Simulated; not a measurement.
# TaN2Be2, PBEsol with spin-orbit coupling: a self-consistent calculation at fixed positions

Program: an electronic-structure code (development build), plane waves with its own PAW datasets. The cell is a known structure type with other elements put in, at an estimated volume. It was generated, and needn't be a real material.

## Input

Lengths are in Å, energies in eV and positions fractional. Keys for the starting density, mixing and convergence are left out.

```yaml
crystal:
  lattice:
    - [1.491818, 2.5839, 0.0]
    - [-1.491818, 2.5839, 0.0]
    - [0.0, 0.0, 5.136786]
  atoms:
    - { symbol: Ta, position: [0.0, 0.0, 0.0] }
    - { symbol: "N", position: [0.33333, 0.33334, 0.2759] }
    - { symbol: "N", position: [0.66667, 0.66666, 0.7241] }
    - { symbol: Be, position: [0.33333, 0.33334, 0.622] }
    - { symbol: Be, position: [0.66667, 0.66666, 0.378] }
kpoints:
  mp_grid: { grid: [7, 7, 4], shift: [0.0, 0.0, 0.0] }
magnetization:
  noncollinear: true
  spin_orbit: true
scf:
  occupations: { method: fermi_dirac, width: 0.0233 }
hamiltonian:
  pseudopotentials: { kind: paw_fr }
  xc: pbesol
basis:
  ecutwfc: 420
```

## Result

- Free energy: -10769.8719 eV per cell, -2153.9744 eV per atom (its zero depends on the PAW datasets)
- Energy extrapolated to zero smearing: -10769.8705 eV per cell
- Valence electrons: 27
- k-points at the start of the run: 28
- Spin: spinor wavefunctions, with every site's spin moment under 0.01 μB

Electrons near each atom are the smooth valence density's integral over a sphere (radii in Å: Ta 1.40, N 1.02, Be 1.31). The spheres may overlap, only waves up to 11 Å⁻¹ are summed, and the values aren't ionic charges.

| Atom | Electrons |
|---|---|
| Ta 1 | 11.82 |
| N 2 | 5.16 |
| N 3 | 5.16 |
| Be 4 | 3.56 |
| Be 5 | 3.56 |

Long-wave Fourier components of the smooth valence density, as its integral over the cell times exp(-iG·r), in electrons:

| h k l | d, Å | Re | Im |
|---|---|---|---|
| 0 0 1 | 5.137 | 6.82 | 0.00 |
| 0 1 0 | 2.584 | 2.05 | 0.00 |
| 1 0 0 | 2.584 | 2.05 | 0.00 |
| 1 1 0 | 2.584 | 2.05 | 0.00 |
| 0 0 2 | 2.568 | -0.10 | 0.00 |
| 0 1 1 | 2.308 | 1.03 | 0.00 |
| 0 1 -1 | 2.308 | 9.32 | 0.00 |
| 1 0 1 | 2.308 | 1.03 | 0.00 |
| 1 0 -1 | 2.308 | 9.32 | 0.00 |
| 1 1 1 | 2.308 | 9.32 | 0.00 |
| 1 1 -1 | 2.308 | 1.03 | 0.00 |
| 0 1 2 | 1.822 | 5.44 | 0.00 |
| 0 1 -2 | 1.822 | 3.34 | 0.00 |
| 1 0 2 | 1.822 | 5.44 | 0.00 |

This state isn't known to be the ground state.
